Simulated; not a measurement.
# Mg, r2SCAN: a self-consistent calculation at fixed positions

Program: an electronic-structure code (development build), plane waves with its own PAW datasets. The system is an isolated atom, molecule or cluster in a periodic box.

## Input

Lengths are in Å, energies in eV and positions fractional. Keys for the starting density, mixing and convergence are left out.

```yaml
crystal:
  lattice:
    - [10.94426, 0.0, 0.0]
    - [0.0, 9.011485, 0.0]
    - [0.0, 0.0, 9.379362]
  atoms:
    - { symbol: Mg, position: [0.338164, 0.343043, 0.893334] }
kpoints:
  mp_grid: { grid: [1, 1, 1], shift: [0.0, 0.0, 0.0] }
magnetization:
  spin_polarized: false
scf:
  occupations: { method: cold, width: 0.0286 }
  lower_state_search: "off"
hamiltonian:
  pseudopotentials: { kind: paw }
  xc: r2scan
basis:
  ecutwfc: 500
```

## Result

- Free energy: -1924.7082 eV per cell, -1924.7082 eV per atom (its zero depends on the PAW datasets)
- Energy extrapolated to zero smearing: -1924.7082 eV per cell
- Valence electrons: 10
- k-points at the start of the run: 1
- Spin: not polarised

Electrons near each atom are the smooth valence density's integral over a sphere (radii in Å: Mg 1.40). The spheres may overlap, only waves up to 11 Å⁻¹ are summed, and the values aren't ionic charges.

| Atom | Electrons |
|---|---|
| Mg 1 | 8.68 |

Long-wave Fourier components of the smooth valence density, as its integral over the cell times exp(-iG·r), in electrons:

| h k l | d, Å | Re | Im |
|---|---|---|---|
| 1 0 0 | 10.944 | -5.04 | -8.15 |
| 0 0 1 | 9.379 | 7.40 | 5.87 |
| 0 1 0 | 9.011 | -5.19 | -7.84 |
| 1 0 1 | 7.122 | 1.06 | -9.04 |
| 1 0 -1 | 7.122 | -8.56 | -3.09 |
| 1 1 0 | 6.957 | -3.80 | 8.23 |
| 1 -1 0 | 6.957 | 9.06 | 0.28 |
| 0 1 1 | 6.498 | 0.77 | -8.92 |
| 0 1 -1 | 6.498 | -8.51 | -2.78 |
| 1 1 1 | 5.588 | -7.74 | 3.92 |
| 1 1 -1 | 5.588 | 2.04 | 8.43 |
| 1 -1 1 | 5.588 | 6.63 | 5.60 |
| 1 -1 -1 | 5.588 | 6.96 | -5.18 |
| 2 0 0 | 5.472 | -3.86 | 7.73 |

This state isn't known to be the ground state.
